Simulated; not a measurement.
# Se4Ru3, PBE: a self-consistent calculation at fixed positions

Program: an electronic-structure code (development build), plane waves with its own PAW datasets. The cell is a known structure type with other elements put in, at an estimated volume. It was generated, and needn't be a real material.

## Input

Lengths are in Å, energies in eV and positions fractional. Keys for the starting density, mixing and convergence are left out.

```yaml
crystal:
  lattice:
    - [0.0, 3.61843, 0.0]
    - [6.040962, -1.809215, 0.0]
    - [3.04318, 0.0, -5.417337]
  atoms:
    - { symbol: Se, position: [0.6181, 0.2362, 0.041] }
    - { symbol: Se, position: [0.3819, 0.7638, 0.959] }
    - { symbol: Se, position: [0.1346, 0.2692, 0.54] }
    - { symbol: Se, position: [0.8654, 0.7308, 0.46] }
    - { symbol: Ru, position: [0.5, 0.0, 0.5] }
    - { symbol: Ru, position: [0.7567, 0.5134, 0.222] }
    - { symbol: Ru, position: [0.2433, 0.4866, 0.778] }
kpoints:
  mp_grid: { grid: [5, 4, 4], shift: [0.0, 0.0, 0.5] }
magnetization:
  spin_polarized: false
scf:
  occupations: { method: fermi_dirac }
  lower_state_search: "off"
hamiltonian:
  pseudopotentials: { kind: paw }
  xc: pbe
basis:
  ecutwfc: 420
```

## Result

- Free energy: -39513.2534 eV per cell, -5644.7505 eV per atom (its zero depends on the PAW datasets)
- Energy extrapolated to zero smearing: -39513.1839 eV per cell
- Valence electrons: 112
- k-points at the start of the run: 40
- Spin: not polarised

Electrons near each atom are the smooth valence density's integral over a sphere (radii in Å: Se 1.40, Ru 1.40). The spheres may overlap, only waves up to 11 Å⁻¹ are summed, and the values aren't ionic charges.

| Atom | Electrons |
|---|---|
| Se 1 | 15.36 |
| Se 2 | 15.36 |
| Se 3 | 15.34 |
| Se 4 | 15.34 |
| Ru 5 | 15.42 |
| Ru 6 | 15.54 |
| Ru 7 | 15.54 |

Long-wave Fourier components of the smooth valence density, as its integral over the cell times exp(-iG·r), in electrons:

| h k l | d, Å | Re | Im |
|---|---|---|---|
| 0 0 1 | 5.417 | -8.80 | 0.00 |
| 0 1 1 | 5.286 | -10.5 | 0.00 |
| 0 1 0 | 5.267 | -14.2 | 0.00 |
| 1 0 0 | 3.422 | -11.6 | 0.00 |
| 1 -1 0 | 3.422 | -11.6 | 0.00 |
| 1 0 1 | 3.127 | 7.70 | 0.00 |
| 1 -1 -1 | 3.127 | 7.70 | 0.00 |
| 0 1 2 | 3.106 | 7.07 | 0.00 |
| 0 1 -1 | 3.094 | -10.5 | 0.00 |
| 0 2 1 | 3.021 | -12.1 | 0.00 |
| 0 0 2 | 2.709 | 27.6 | 0.00 |
| 1 0 -1 | 2.705 | -42.9 | 0.00 |
| 1 -1 1 | 2.705 | -42.9 | 0.00 |
| 1 1 1 | 2.672 | 26.0 | 0.00 |

This state isn't known to be the ground state.
